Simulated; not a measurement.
# Lu2Si2Au2, a composed functional: a self-consistent calculation at fixed positions

Program: an electronic-structure code (development build), plane waves with its own PAW datasets. The cell is a known structure type with other elements put in, at an estimated volume, with no exact symmetry. It was generated, and needn't be a real material.

## Input

Lengths are in Å, energies in eV and positions fractional. Keys for the starting density, mixing and convergence are left out.

```yaml
crystal:
  lattice:
    - [2.0539595, 3.54910904, -0.02528703]
    - [-2.06098948, 3.55316792, -0.03784269]
    - [0.02104159, -0.06108251, 6.93319008]
  atoms:
    - { symbol: Lu, position: [0.972244, 0.998104, 0.002314] }
    - { symbol: Lu, position: [0.951781, 0.039718, 0.411602] }
    - { symbol: Si, position: [0.365058, 0.318134, 0.294979] }
    - { symbol: Si, position: [0.331014, 0.447658, 0.707374] }
    - { symbol: Au, position: [0.630615, 0.738143, 0.259621] }
    - { symbol: Au, position: [0.610414, 0.657107, 0.817632] }
kpoints:
  mp_grid: { grid: [5, 5, 3], shift: [0.5, 0.5, 0.5] }
magnetization:
  spin_polarized: false
scf:
  occupations: { method: fermi_dirac }
  lower_state_search: "off"
hamiltonian:
  pseudopotentials: { kind: paw }
  xc: { exchange: r2scan, correlation: pbesol }
basis:
  ecutwfc: 500
```

## Result

- Free energy: -57143.8820 eV per cell, -9523.9803 eV per atom (its zero depends on the PAW datasets)
- Energy extrapolated to zero smearing: -57143.8487 eV per cell
- Valence electrons: 96
- k-points at the start of the run: 38
- Spin: not polarised

Electrons near each atom are the smooth valence density's integral over a sphere (radii in Å: Lu 1.40, Si 1.40, Au 1.40). The spheres may overlap, only waves up to 11 Å⁻¹ are summed, and the values aren't ionic charges.

| Atom | Electrons |
|---|---|
| Lu 1 | 23.20 |
| Lu 2 | 23.66 |
| Si 3 | 4.68 |
| Si 4 | 4.74 |
| Au 5 | 18.71 |
| Au 6 | 18.57 |

Long-wave Fourier components of the smooth valence density, as the integral over the cell of the density times exp(-iG·r), in electrons:

| h k l | d, Å | Re | Im |
|---|---|---|---|
| 0 0 1 | 6.932 | 7.74 | -13.9 |
| 0 1 0 | 3.563 | 26.5 | 18.0 |
| 1 0 0 | 3.557 | 15.2 | 24.6 |
| 1 1 0 | 3.551 | 26.5 | -15.4 |
| 0 0 2 | 3.466 | 2.48 | 27.8 |
| 0 1 -1 | 3.188 | 1.06 | 23.3 |
| 1 1 -1 | 3.183 | -0.20 | -0.99 |
| 1 0 -1 | 3.170 | -4.74 | 11.1 |
| 1 0 1 | 3.160 | 4.97 | -7.42 |
| 0 1 1 | 3.151 | 0.62 | -7.44 |
| 1 1 1 | 3.138 | 5.09 | -4.47 |
| 1 1 -2 | 2.502 | 21.6 | 4.14 |
| 0 1 -2 | 2.502 | 30.2 | -24.6 |
| 1 0 -2 | 2.487 | 42.6 | -11.7 |

This state isn't known to be the ground state.
